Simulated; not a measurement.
# O8Te2Se2, PBE: a self-consistent calculation at fixed positions

Program: an electronic-structure code (development build), plane waves with its own PAW datasets. The cell is disordered. It was generated, and needn't be a real material.

## Input

Lengths are in Å, energies in eV and positions fractional. Keys for the starting density, mixing and convergence are left out.

```yaml
crystal:
  lattice:
    - [5.82403, 0.729329, -0.036679]
    - [-0.332309, 6.471933, -1.197697]
    - [0.139089, -0.918585, 5.064051]
  atoms:
    - { symbol: O, position: [0.290604, 0.637757, 0.631105] }
    - { symbol: Te, position: [0.575878, 0.441531, 0.151347] }
    - { symbol: O, position: [0.573876, 0.890635, 0.396615] }
    - { symbol: O, position: [0.488644, 0.311356, 0.591959] }
    - { symbol: O, position: [0.998437, 0.342753, 0.269963] }
    - { symbol: O, position: [0.220165, 0.279453, 0.851694] }
    - { symbol: Se, position: [0.444319, 0.98112, 0.98113] }
    - { symbol: Te, position: [0.799936, 0.616057, 0.722416] }
    - { symbol: O, position: [0.043485, 0.019416, 0.158159] }
    - { symbol: O, position: [0.773052, 0.117327, 0.729847] }
    - { symbol: O, position: [0.232708, 0.970116, 0.556724] }
    - { symbol: Se, position: [0.111325, 0.658085, 0.18082] }
kpoints:
  mp_grid: { grid: [3, 3, 4], shift: [0.0, 0.5, 0.0] }
magnetization:
  spin_polarized: false
scf:
  occupations: { method: fermi_dirac }
  lower_state_search: "off"
hamiltonian:
  pseudopotentials: { kind: paw }
  xc: pbe
basis:
  ecutwfc: 420
```

## Result

- Free energy: -29404.2875 eV per cell, -2450.3573 eV per atom (its zero depends on the PAW datasets)
- Energy extrapolated to zero smearing: -29404.0928 eV per cell
- Valence electrons: 112
- k-points at the start of the run: 19
- Spin: not polarised

Electrons near each atom are the smooth valence density's integral over a sphere (radii in Å: O 0.95, Te 1.40, Se 1.40). The spheres may overlap, only waves up to 11 Å⁻¹ are summed, and the values aren't ionic charges.

| Atom | Electrons |
|---|---|
| O 1 | 5.26 |
| Te 2 | 13.62 |
| O 3 | 5.21 |
| O 4 | 5.20 |
| O 5 | 5.26 |
| O 6 | 5.22 |
| Se 7 | 14.35 |
| Te 8 | 13.69 |
| O 9 | 5.22 |
| O 10 | 5.19 |
| O 11 | 5.17 |
| Se 12 | 14.51 |

Long-wave Fourier components of the smooth valence density, as the integral over the cell of the density times exp(-iG·r), in electrons:

| h k l | d, Å | Re | Im |
|---|---|---|---|
| 0 1 0 | 6.141 | -6.77 | 6.82 |
| 1 0 0 | 5.852 | -8.65 | -5.14 |
| 0 0 1 | 4.811 | 11.3 | -3.08 |
| 0 1 -1 | 4.683 | 0.58 | -8.05 |
| 1 1 0 | 4.411 | -4.83 | -2.25 |
| 1 -1 0 | 4.081 | -11.0 | -16.6 |
| 1 0 1 | 3.765 | -11.3 | -10.7 |
| 1 1 -1 | 3.718 | -8.64 | 13.2 |
| 1 0 -1 | 3.669 | 4.77 | 2.51 |
| 1 -1 1 | 3.598 | -2.95 | 1.59 |
| 0 1 1 | 3.265 | 5.29 | 2.93 |
| 0 2 -1 | 3.146 | -3.67 | 5.08 |
| 0 2 0 | 3.071 | 14.1 | -5.75 |
| 2 0 0 | 2.926 | 6.50 | -9.77 |

This state isn't known to be the ground state.
